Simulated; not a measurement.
# Cu2Sr2Se2, PBEsol: a self-consistent calculation at fixed positions

Program: an electronic-structure code (development build), plane waves with its own PAW datasets. The cell is a known structure type with other elements put in, at an estimated volume. It was generated, and needn't be a real material.

## Input

Lengths are in Å, energies in eV and positions fractional. Keys for the starting density, mixing and convergence are left out.

```yaml
crystal:
  lattice:
    - [4.447692, 0.0, 0.0]
    - [0.0, 4.40977, 0.0]
    - [0.0, 0.0, 6.836769]
  atoms:
    - { symbol: Cu, position: [0.25, 0.75, 0.105] }
    - { symbol: Cu, position: [0.75, 0.25, 0.895] }
    - { symbol: Sr, position: [0.25, 0.25, 0.449] }
    - { symbol: Sr, position: [0.75, 0.75, 0.551] }
    - { symbol: Se, position: [0.25, 0.25, 0.873] }
    - { symbol: Se, position: [0.75, 0.75, 0.127] }
kpoints:
  mp_grid: { grid: [4, 4, 3], shift: [0.5, 0.0, 0.5] }
magnetization:
  spin_polarized: false
scf:
  occupations: { method: fermi_dirac }
  lower_state_search: "off"
hamiltonian:
  pseudopotentials: { kind: paw }
  xc: pbesol
total_charge: -2
basis:
  ecutwfc: 420
```

## Result

- Free energy: -30988.0426 eV per cell, -5164.6738 eV per atom (its zero depends on the PAW datasets)
- Energy extrapolated to zero smearing: -30987.9662 eV per cell
- Valence electrons: 92
- k-points at the start of the run: 12
- Spin: not polarised

Electrons near each atom are the smooth valence density's integral over a sphere (radii in Å: Cu 1.40, Sr 1.40, Se 1.40). The spheres may overlap, only waves up to 11 Å⁻¹ are summed, and the values aren't ionic charges.

| Atom | Electrons |
|---|---|
| Cu 1 | 18.94 |
| Cu 2 | 18.94 |
| Sr 3 | 8.36 |
| Sr 4 | 8.36 |
| Se 5 | 15.46 |
| Se 6 | 15.46 |

Long-wave Fourier components of the smooth valence density, as its integral over the cell times exp(-iG·r), in electrons:

| h k l | d, Å | Re | Im |
|---|---|---|---|
| 0 0 1 | 6.837 | 33.0 | 0.00 |
| 1 0 1 | 3.728 | -5.41 | 0.00 |
| 1 0 -1 | 3.728 | 5.41 | 0.00 |
| 0 1 1 | 3.706 | 33.5 | 0.00 |
| 0 1 -1 | 3.706 | -33.5 | 0.00 |
| 0 0 2 | 3.418 | 15.7 | 0.00 |
| 1 1 0 | 3.131 | -2.14 | 0.00 |
| 1 -1 0 | 3.131 | 2.14 | 0.00 |
| 1 1 1 | 2.847 | 15.8 | 0.00 |
| 1 1 -1 | 2.847 | 15.8 | 0.00 |
| 1 -1 1 | 2.847 | -15.8 | 0.00 |
| 1 -1 -1 | 2.847 | -15.8 | 0.00 |
| 1 0 2 | 2.710 | -1.68 | 0.00 |
| 1 0 -2 | 2.710 | 1.68 | 0.00 |

This state isn't known to be the ground state.
